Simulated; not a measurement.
# VF2, r2SCAN0: a self-consistent calculation at fixed positions

Program: an electronic-structure code (development build), plane waves with its own PAW datasets. The cell is a known structure type with other elements put in, at an estimated volume. It was generated, and needn't be a real material.

## Input

Lengths are in Å, energies in eV and positions fractional. Keys for the starting density, mixing and convergence are left out.

```yaml
crystal:
  lattice:
    - [0.0, 2.55983128, 2.55983128]
    - [2.55983128, 0.0, 2.55983128]
    - [2.55983128, 2.55983128, 0.0]
  atoms:
    - { symbol: V, position: [0.0, 0.0, 0.0], spin: 2.0 }
    - { symbol: F, position: [0.25, 0.25, 0.25], spin: 0.0 }
    - { symbol: F, position: [0.75, 0.75, 0.75], spin: 0.0 }
kpoints:
  mp_grid: { grid: [6, 6, 6], shift: [0, 0, 0] }
magnetization:
  spin_polarized: true
scf:
  occupations: { method: fermi_dirac }
hamiltonian:
  pseudopotentials: { kind: paw }
  xc: r2scan0
basis:
  ecutwfc: 500
```

## Result

- Free energy: -4537.5385 eV per cell, -1512.5128 eV per atom (its zero depends on the PAW datasets)
- Energy extrapolated to zero smearing: -4537.5385 eV per cell
- Valence electrons: 27
- k-points at the start of the run: 16
- Spin: collinear
- Total spin moment of the cell: about 3.0 μB

Electrons near each atom are the smooth valence density's integral over a sphere (radii in Å: V 1.40, F 0.96). The spheres may overlap, only waves up to 11 Å⁻¹ are summed, and the values aren't ionic charges. The spin moments are the program's own, from other spheres that don't overlap.

| Atom | Electrons | Spin moment, μB |
|---|---|---|
| V 1 | 11.88 | 2.45 |
| F 2 | 6.81 | 0.04 |
| F 3 | 6.81 | 0.04 |

Long-wave Fourier components of the smooth valence density, as its integral over the cell times exp(-iG·r), in electrons:

| h k l | d, Å | Re | Im |
|---|---|---|---|
| 0 0 1 | 2.956 | 8.30 | 0.00 |
| 0 1 0 | 2.956 | 8.28 | 0.00 |
| 1 0 0 | 2.956 | 8.30 | 0.00 |
| 1 1 1 | 2.956 | 8.30 | 0.00 |
| 0 1 1 | 2.560 | -2.59 | 0.00 |
| 1 0 1 | 2.560 | -2.59 | 0.00 |
| 1 1 0 | 2.560 | -2.59 | 0.00 |
| 0 1 -1 | 1.810 | 12.3 | 0.00 |
| 1 0 -1 | 1.810 | 12.4 | 0.00 |
| 1 1 2 | 1.810 | 12.4 | 0.00 |
| 1 -1 0 | 1.810 | 12.3 | 0.00 |
| 1 2 1 | 1.810 | 12.3 | 0.00 |
| 2 1 1 | 1.810 | 12.4 | 0.00 |
| 0 1 2 | 1.544 | 4.16 | 0.00 |

This state isn't known to be the ground state. A hybrid can settle in a wrong state on a partly filled d or f shell, so these values are doubtful.
